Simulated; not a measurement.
# Ge2Mg4, PBE: a self-consistent calculation at fixed positions

Program: an electronic-structure code (development build), plane waves with its own PAW datasets. The cell is strained, with displaced atoms. It was generated, and needn't be a real material.

## Input

Lengths are in Å, energies in eV and positions fractional. Keys for the starting density, mixing and convergence are left out.

```yaml
crystal:
  lattice:
    - [-3.1495, -0.112636, 3.197951]
    - [3.205213, 0.036541, 3.253663]
    - [0.149177, 6.255724, -0.076095]
  atoms:
    - { symbol: Ge, position: [0.012287, 0.980288, 0.993755] }
    - { symbol: Ge, position: [0.503107, 0.489742, 0.501205] }
    - { symbol: Mg, position: [0.003155, 0.51005, 0.230248] }
    - { symbol: Mg, position: [0.49251, 0.996178, 0.757819] }
    - { symbol: Mg, position: [0.003601, 0.506716, 0.740643] }
    - { symbol: Mg, position: [0.506855, 0.010771, 0.269959] }
kpoints:
  mp_grid: { grid: [4, 4, 3], shift: [0.0, 0.0, 0.5] }
magnetization:
  spin_polarized: false
scf:
  occupations: { method: fermi_dirac }
  lower_state_search: "off"
hamiltonian:
  pseudopotentials: { kind: paw }
  xc: pbe
basis:
  ecutwfc: 420
```

## Result

- Free energy: -16286.5202 eV per cell, -2714.4200 eV per atom (its zero depends on the PAW datasets)
- Energy extrapolated to zero smearing: -16286.5129 eV per cell
- Valence electrons: 68
- k-points at the start of the run: 26
- Spin: not polarised

Electrons near each atom are the smooth valence density's integral over a sphere (radii in Å: Ge 1.40, Mg 1.40). The spheres may overlap, only waves up to 11 Å⁻¹ are summed, and the values aren't ionic charges.

| Atom | Electrons |
|---|---|
| Ge 1 | 13.12 |
| Ge 2 | 13.12 |
| Mg 3 | 8.96 |
| Mg 4 | 8.97 |
| Mg 5 | 8.98 |
| Mg 6 | 8.95 |

Long-wave Fourier components of the smooth valence density, as its integral over the cell times exp(-iG·r), in electrons:

| h k l | d, Å | Re | Im |
|---|---|---|---|
| 0 0 1 | 6.249 | -0.10 | 0.72 |
| 0 1 0 | 4.566 | -0.06 | 1.22 |
| 1 0 0 | 4.484 | -0.02 | -1.07 |
| 1 0 -1 | 3.734 | 22.2 | -1.48 |
| 0 1 1 | 3.717 | 20.1 | 2.55 |
| 0 1 -1 | 3.658 | 21.1 | 1.82 |
| 1 0 1 | 3.558 | 23.1 | -0.77 |
| 1 1 0 | 3.225 | -8.75 | 2.31 |
| 1 -1 0 | 3.174 | -9.06 | -3.68 |
| 0 0 2 | 3.125 | -8.37 | 0.51 |
| 1 1 -1 | 2.895 | -1.30 | -0.38 |
| 1 -1 -1 | 2.886 | 0.00 | -1.47 |
| 1 1 1 | 2.837 | 1.42 | 0.26 |
| 1 -1 1 | 2.777 | -0.18 | -0.77 |

This state isn't known to be the ground state.
